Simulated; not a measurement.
# Sr2B4Ir4, r2SCAN: a self-consistent calculation at fixed positions

Program: an electronic-structure code (development build), plane waves with its own PAW datasets. The cell is strained, with displaced atoms. It was generated, and needn't be a real material.

## Input

Lengths are in Å, energies in eV and positions fractional. Keys for the starting density, mixing and convergence are left out.

```yaml
crystal:
  lattice:
    - [-0.032694, 4.857959, 2.978546]
    - [0.04371, -4.855672, 2.974979]
    - [5.312183, -0.044703, -2.966963]
  atoms:
    - { symbol: Sr, position: [0.004085, 0.996189, 0.014646] }
    - { symbol: Sr, position: [0.731146, 0.21504, 0.512222] }
    - { symbol: B, position: [0.324179, 0.686312, 0.991021] }
    - { symbol: B, position: [0.658842, 0.306846, 0.993495] }
    - { symbol: B, position: [0.462615, 0.589748, 0.54196] }
    - { symbol: B, position: [0.069994, 0.911995, 0.507796] }
    - { symbol: Ir, position: [0.379868, 0.375364, 0.757262] }
    - { symbol: Ir, position: [0.627894, 0.602003, 0.250804] }
    - { symbol: Ir, position: [0.379581, 0.897938, 0.751661] }
    - { symbol: Ir, position: [0.109355, 0.620017, 0.242739] }
kpoints:
  mp_grid: { grid: [4, 4, 4], shift: [0.0, 0.0, 0.0] }
magnetization:
  spin_polarized: false
scf:
  occupations: { method: fermi_dirac, width: 0.0488 }
  lower_state_search: "off"
hamiltonian:
  pseudopotentials: { kind: paw }
  xc: r2scan
basis:
  ecutwfc: 500
```

## Result

- Free energy: -55537.3082 eV per cell, -5553.7308 eV per atom (its zero depends on the PAW datasets)
- Energy extrapolated to zero smearing: -55537.3009 eV per cell
- Valence electrons: 100
- k-points at the start of the run: 36
- Spin: not polarised

Electrons near each atom are the smooth valence density's integral over a sphere (radii in Å: Sr 1.40, B 1.15, Ir 1.40). The spheres may overlap, only waves up to 11 Å⁻¹ are summed, and the values aren't ionic charges.

| Atom | Electrons |
|---|---|
| Sr 1 | 8.12 |
| Sr 2 | 8.12 |
| B 3 | 2.93 |
| B 4 | 3.40 |
| B 5 | 2.98 |
| B 6 | 3.19 |
| Ir 7 | 16.50 |
| Ir 8 | 16.36 |
| Ir 9 | 16.59 |
| Ir 10 | 16.28 |

Long-wave Fourier components of the smooth valence density, as its integral over the cell times exp(-iG·r), in electrons:

| h k l | d, Å | Re | Im |
|---|---|---|---|
| 0 0 1 | 5.317 | 1.44 | 0.78 |
| 1 -1 0 | 4.856 | -0.05 | -5.16 |
| 0 1 0 | 4.600 | -12.5 | 11.5 |
| 1 0 -1 | 4.591 | -13.6 | 15.2 |
| 1 0 0 | 4.573 | -14.6 | -12.1 |
| 0 1 -1 | 4.559 | -15.8 | -16.1 |
| 1 -1 -1 | 3.615 | 7.87 | -0.21 |
| 1 -1 1 | 3.558 | 5.10 | -1.26 |
| 1 1 -1 | 2.977 | 0.46 | 0.71 |
| 0 1 1 | 2.922 | 15.6 | 18.3 |
| 1 0 -2 | 2.914 | 15.4 | 17.7 |
| 1 0 1 | 2.899 | 17.5 | -20.0 |
| 0 1 -2 | 2.890 | 17.5 | -13.8 |
| 1 -2 0 | 2.758 | -11.3 | 7.12 |

This state isn't known to be the ground state.
